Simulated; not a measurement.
# ErAs, HSE06: a self-consistent calculation at fixed positions

Program: an electronic-structure code (development build), plane waves with its own PAW datasets. The cell matches entry 9008627 of the Crystallography Open Database, at 1.008 times its volume per atom.

## Input

Lengths are in Å, energies in eV and positions fractional. Keys for the starting density, mixing and convergence are left out.

```yaml
crystal:
  lattice:
    - [0.0, 2.874012, 2.874012]
    - [2.874012, 0.0, 2.874012]
    - [2.874012, 2.874012, 0.0]
  atoms:
    - { symbol: Er, position: [0.0, 0.0, 0.0] }
    - { symbol: As, position: [0.5, 0.5, 0.5] }
kpoints:
  mp_grid: { grid: [3, 3, 3], shift: [0, 0, 0] }
magnetization:
  spin_polarized: false
scf:
  occupations: { method: fermi_dirac }
hamiltonian:
  pseudopotentials: { kind: paw }
  xc: hse06
basis:
  ecutwfc: 420
```

## Result

The hybrid ran on the mesh above. Its free energy and density were then corrected to a 5×5×5 mesh, by adding the change that a PBE run showed between the two meshes.

- Free energy: -16943.5724 eV per cell, -8471.7862 eV per atom (its zero depends on the PAW datasets)
- Valence electrons: 37
- k-points at the start of the run: 4
- Spin: not polarised

Electrons near each atom are the smooth valence density's integral over a sphere (radii in Å: Er 1.40, As 1.40). The spheres may overlap, only waves up to 11 Å⁻¹ are summed, and the values aren't ionic charges.

| Atom | Electrons |
|---|---|
| Er 1 | 20.03 |
| As 2 | 14.18 |

Long-wave Fourier components of the smooth valence density, as its integral over the cell times exp(-iG·r), in electrons:

| h k l | d, Å | Re | Im |
|---|---|---|---|
| 0 0 1 | 3.319 | 4.70 | 0.00 |
| 0 1 0 | 3.319 | 4.70 | 0.00 |
| 1 0 0 | 3.319 | 4.70 | 0.00 |
| 1 1 1 | 3.319 | 4.70 | 0.00 |
| 0 1 1 | 2.874 | 24.0 | 0.00 |
| 1 0 1 | 2.874 | 24.0 | 0.00 |
| 1 1 0 | 2.874 | 24.0 | 0.00 |
| 0 1 -1 | 2.032 | 17.7 | 0.00 |
| 1 0 -1 | 2.032 | 17.7 | 0.00 |
| 1 1 2 | 2.032 | 17.7 | 0.00 |
| 1 2 1 | 2.032 | 17.7 | 0.00 |
| 1 -1 0 | 2.032 | 17.7 | 0.00 |
| 2 1 1 | 2.032 | 17.7 | 0.00 |
| 0 1 2 | 1.733 | 2.52 | 0.00 |

A later search on this cell and these settings reached a lower state, so the state above isn't the ground state.
